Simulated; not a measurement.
# FMg, a composed functional: a self-consistent calculation at fixed positions

Program: an electronic-structure code (development build), plane waves with its own PAW datasets. The system is an isolated atom, molecule or cluster in a periodic box.

## Input

Lengths are in Å, energies in eV and positions fractional. Keys for the starting density, mixing and convergence are left out.

```yaml
crystal:
  lattice:
    - [11.160471, 0.0, 0.0]
    - [0.0, 11.160471, 0.0]
    - [0.0, 0.0, 11.160471]
  atoms:
    - { symbol: F, position: [0.5, 0.5, 0.37430157], spin: 0.5 }
    - { symbol: Mg, position: [0.5, 0.5, 0.62569843], spin: 0.5 }
kpoints:
  mp_grid: { grid: [1, 1, 1], shift: [0.0, 0.0, 0.0] }
magnetization:
  spin_polarized: true
scf:
  occupations: { method: fermi_dirac }
hamiltonian:
  pseudopotentials: { kind: paw }
  xc: { exchange: r2scan, correlation: pbe }
basis:
  ecutwfc: 500
```

## Result

- Free energy: -2732.8108 eV per cell, -1366.4054 eV per atom (its zero depends on the PAW datasets)
- Energy extrapolated to zero smearing: -2732.8107 eV per cell
- Valence electrons: 17
- k-points at the start of the run: 1
- Spin: collinear
- Total spin moment of the cell: about 1.0 μB

Electrons near each atom are the smooth valence density's integral over a sphere (radii in Å: F 0.96, Mg 1.40). The spheres may overlap, only waves up to 11 Å⁻¹ are summed, and the values aren't ionic charges. The spin moments are the program's own, from other spheres that don't overlap.

| Atom | Electrons | Spin moment, μB |
|---|---|---|
| F 1 | 6.60 | 0.15 |
| Mg 2 | 8.45 | 0.28 |

Long-wave Fourier components of the smooth valence density, as its integral over the cell times exp(-iG·r), in electrons:

| h k l | d, Å | Re | Im |
|---|---|---|---|
| 0 0 1 | 11.161 | -11.6 | 1.16 |
| 0 1 0 | 11.161 | -16.5 | 0.00 |
| 1 0 0 | 11.161 | -16.5 | 0.00 |
| 0 1 1 | 7.892 | 11.3 | -1.13 |
| 0 1 -1 | 7.892 | 11.3 | 1.13 |
| 1 0 1 | 7.892 | 11.3 | -1.13 |
| 1 0 -1 | 7.892 | 11.3 | 1.13 |
| 1 1 0 | 7.892 | 16.1 | 0.00 |
| 1 -1 0 | 7.892 | 16.1 | 0.00 |
| 1 1 1 | 6.444 | -11.0 | 1.10 |
| 1 1 -1 | 6.444 | -11.0 | -1.10 |
| 1 -1 1 | 6.444 | -11.0 | 1.10 |
| 1 -1 -1 | 6.444 | -11.0 | -1.10 |
| 0 0 2 | 5.580 | -0.23 | -1.31 |

This state isn't known to be the ground state.
